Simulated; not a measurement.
# Pr2Fe2O2As2, r2SCAN: a self-consistent calculation at fixed positions

Program: an electronic-structure code (development build), plane waves with its own PAW datasets. The cell matches entry 1521789 of the Crystallography Open Database, at 0.970 times its volume per atom.

## Input

Lengths are in Å, energies in eV and positions fractional. Keys for the starting density, mixing and convergence are left out.

```yaml
crystal:
  lattice:
    - [3.944961, 0.0, 0.0]
    - [0.0, 3.944961, 0.0]
    - [0.0, 0.0, 8.508642]
  atoms:
    - { symbol: Pr, position: [0.25, 0.25, 0.1399] }
    - { symbol: Pr, position: [0.75, 0.75, 0.8601] }
    - { symbol: Fe, position: [0.75, 0.25, 0.5] }
    - { symbol: Fe, position: [0.25, 0.75, 0.5] }
    - { symbol: O, position: [0.75, 0.25, 0.0] }
    - { symbol: O, position: [0.25, 0.75, 0.0] }
    - { symbol: As, position: [0.25, 0.25, 0.6565] }
    - { symbol: As, position: [0.75, 0.75, 0.3435] }
kpoints:
  mp_grid: { grid: [5, 5, 2], shift: [0.5, 0.5, 0.5] }
magnetization:
  spin_polarized: false
scf:
  occupations: { method: fermi_dirac }
  lower_state_search: standard
hamiltonian:
  pseudopotentials: { kind: paw }
  xc: r2scan
basis:
  ecutwfc: 500
```

## Result

- Free energy: -33742.1892 eV per cell, -4217.7737 eV per atom (its zero depends on the PAW datasets)
- Energy extrapolated to zero smearing: -33741.8432 eV per cell
- Valence electrons: 100
- k-points at the start of the run: 25 (the crystal's symmetry wasn't imposed)
- Spin: not polarised

Electrons near each atom are the smooth valence density's integral over a sphere (radii in Å: Pr 1.40, Fe 1.40, O 0.95, As 1.40). The spheres may overlap, only waves up to 11 Å⁻¹ are summed, and the values aren't ionic charges.

| Atom | Electrons |
|---|---|
| Pr 1 | 10.48 |
| Pr 2 | 10.48 |
| Fe 3 | 15.90 |
| Fe 4 | 15.90 |
| O 5 | 5.76 |
| O 6 | 5.76 |
| As 7 | 14.41 |
| As 8 | 14.41 |

Long-wave Fourier components of the smooth valence density, as its integral over the cell times exp(-iG·r), in electrons:

| h k l | d, Å | Re | Im |
|---|---|---|---|
| 0 0 1 | 8.509 | -20.0 | 0.00 |
| 0 0 2 | 4.254 | 25.0 | 0.00 |
| 0 1 1 | 3.579 | 7.95 | 0.00 |
| 0 1 -1 | 3.579 | -7.93 | 0.00 |
| 1 0 1 | 3.579 | 7.95 | 0.00 |
| 1 0 -1 | 3.579 | -7.93 | 0.00 |
| 0 1 2 | 2.893 | -28.5 | 0.00 |
| 0 1 -2 | 2.893 | 28.5 | 0.00 |
| 1 0 2 | 2.893 | -28.5 | 0.00 |
| 1 0 -2 | 2.893 | 28.5 | 0.00 |
| 0 0 3 | 2.836 | -3.34 | 0.00 |
| 1 1 0 | 2.789 | 1.43 | 0.00 |
| 1 -1 0 | 2.789 | -1.42 | 0.00 |
| 1 1 1 | 2.651 | -8.56 | 0.00 |

This state isn't known to be the ground state.
